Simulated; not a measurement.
# TmInNi4, PBE: a self-consistent calculation at fixed positions

Program: an electronic-structure code (development build), plane waves with its own PAW datasets. The cell matches entry 7222521 of the Crystallography Open Database, at 1.001 times its volume per atom.

## Input

Lengths are in Å, energies in eV and positions fractional. Keys for the starting density, mixing and convergence are left out.

```yaml
crystal:
  lattice:
    - [0.0, 3.498345, 3.498345]
    - [3.498345, 0.0, 3.498345]
    - [3.498345, 3.498345, 0.0]
  atoms:
    - { symbol: Tm, position: [0.75, 0.75, 0.75] }
    - { symbol: In, position: [0.0, 0.0, 0.0] }
    - { symbol: Ni, position: [0.37437, 0.37437, 0.37437] }
    - { symbol: Ni, position: [0.87689, 0.37437, 0.37437] }
    - { symbol: Ni, position: [0.37437, 0.37437, 0.87689] }
    - { symbol: Ni, position: [0.37437, 0.87689, 0.37437] }
kpoints:
  mp_grid: { grid: [5, 5, 5], shift: [0.0, 0.0, 0.0] }
magnetization:
  spin_polarized: false
scf:
  occupations: { method: fermi_dirac }
  lower_state_search: "off"
hamiltonian:
  pseudopotentials: { kind: paw }
  xc: pbe
basis:
  ecutwfc: 420
```

## Result

- Free energy: -41870.0960 eV per cell, -6978.3493 eV per atom (its zero depends on the PAW datasets)
- Energy extrapolated to zero smearing: -41869.8323 eV per cell
- Valence electrons: 108
- k-points at the start of the run: 10
- Spin: not polarised

Electrons near each atom are the smooth valence density's integral over a sphere (radii in Å: Tm 1.40, In 1.40, Ni 1.38). The spheres may overlap, only waves up to 11 Å⁻¹ are summed, and the values aren't ionic charges.

| Atom | Electrons |
|---|---|
| Tm 1 | 20.95 |
| In 2 | 11.44 |
| Ni 3 | 17.83 |
| Ni 4 | 17.83 |
| Ni 5 | 17.83 |
| Ni 6 | 17.83 |

Long-wave Fourier components of the smooth valence density, as its integral over the cell times exp(-iG·r), in electrons:

| h k l | d, Å | Re | Im |
|---|---|---|---|
| 0 0 1 | 4.040 | -12.0 | -3.66 |
| 0 1 0 | 4.040 | -12.0 | -3.66 |
| 1 0 0 | 4.040 | -12.0 | -3.66 |
| 1 1 1 | 4.040 | -12.0 | 3.66 |
| 0 1 1 | 3.498 | -9.02 | 0.00 |
| 1 0 1 | 3.498 | -9.02 | 0.00 |
| 1 1 0 | 3.498 | -9.02 | 0.00 |
| 1 2 1 | 2.474 | 20.1 | 0.00 |
| 2 1 1 | 2.474 | 20.1 | 0.00 |
| 0 1 -1 | 2.474 | 20.1 | 0.00 |
| 1 0 -1 | 2.474 | 20.1 | 0.00 |
| 1 1 2 | 2.474 | 20.1 | 0.00 |
| 1 -1 0 | 2.474 | 20.1 | 0.00 |
| 0 1 2 | 2.110 | 20.6 | -27.6 |

This state isn't known to be the ground state.
